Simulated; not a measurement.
# O6RhReSr2, HSE06: a self-consistent calculation at fixed positions

Program: an electronic-structure code (development build), plane waves with its own PAW datasets. The cell is a known structure type with other elements put in, then strained and with its atoms displaced. It was generated, and needn't be a real material.

## Input

Lengths are in Å, energies in eV and positions fractional. Keys for the starting density, mixing and convergence are left out.

```yaml
crystal:
  lattice:
    - [0.012624, 5.448469, -0.01878]
    - [5.448345, 0.012624, -0.024357]
    - [2.747892, 2.743968, -3.905671]
  atoms:
    - { symbol: O, position: [0.207127, 0.298727, 0.007427] }
    - { symbol: O, position: [0.289032, 0.716911, 0.006195] }
    - { symbol: O, position: [0.73253, 0.701365, 0.005607] }
    - { symbol: O, position: [0.710123, 0.198008, 0.017618] }
    - { symbol: Rh, position: [0.004452, 0.004794, 0.988782] }
    - { symbol: Re, position: [0.491789, 0.479938, 0.974418] }
    - { symbol: Sr, position: [0.761803, 0.254504, 0.467357] }
    - { symbol: Sr, position: [0.296969, 0.760761, 0.464959] }
    - { symbol: O, position: [0.218025, 0.25303, 0.485124] }
    - { symbol: O, position: [0.742281, 0.747235, 0.524168] }
kpoints:
  mp_grid: { grid: [2, 2, 3], shift: [0, 0, 0] }
magnetization:
  spin_polarized: false
scf:
  occupations: { method: gaussian, width: 0.0796 }
hamiltonian:
  pseudopotentials: { kind: paw }
  xc: hse06
basis:
  ecutwfc: 420
```

## Result

The hybrid ran on the mesh above. Its free energy and density were then corrected to a 4×4×5 mesh, by adding the change that a PBE run showed between the two meshes.

- Free energy: -27771.4991 eV per cell, -2777.1499 eV per atom (its zero depends on the PAW datasets)
- Valence electrons: 88
- k-points at the start of the run: 8
- Spin: not polarised

Electrons near each atom are the smooth valence density's integral over a sphere (radii in Å: O 0.95, Rh 1.40, Re 1.40, Sr 1.40). The spheres may overlap, only waves up to 11 Å⁻¹ are summed, and the values aren't ionic charges.

| Atom | Electrons |
|---|---|
| O 1 | 6.00 |
| O 2 | 5.98 |
| O 3 | 5.81 |
| O 4 | 5.89 |
| Rh 5 | 16.78 |
| Re 6 | 15.97 |
| Sr 7 | 8.12 |
| Sr 8 | 8.14 |
| O 9 | 5.82 |
| O 10 | 5.92 |

Long-wave Fourier components of the smooth valence density, as its integral over the cell times exp(-iG·r), in electrons:

| h k l | d, Å | Re | Im |
|---|---|---|---|
| 0 1 1 | 4.479 | -1.28 | -2.16 |
| 1 0 1 | 4.475 | 0.61 | -1.44 |
| 1 0 0 | 4.446 | 0.17 | -0.38 |
| 0 1 0 | 4.442 | 0.11 | -1.58 |
| 0 0 1 | 3.884 | 21.0 | -0.97 |
| 1 1 1 | 3.861 | 19.8 | 5.09 |
| 1 -1 0 | 3.844 | 20.3 | 6.58 |
| 1 1 2 | 2.754 | 16.1 | 5.45 |
| 1 -1 -1 | 2.734 | 15.6 | -3.19 |
| 1 -1 1 | 2.730 | 16.8 | 5.11 |
| 2 0 1 | 2.724 | 17.2 | 0.28 |
| 0 2 1 | 2.724 | 18.4 | 0.21 |
| 1 1 0 | 2.723 | 16.0 | -1.64 |
| 0 1 2 | 2.347 | 2.35 | -1.64 |

This state isn't known to be the ground state.
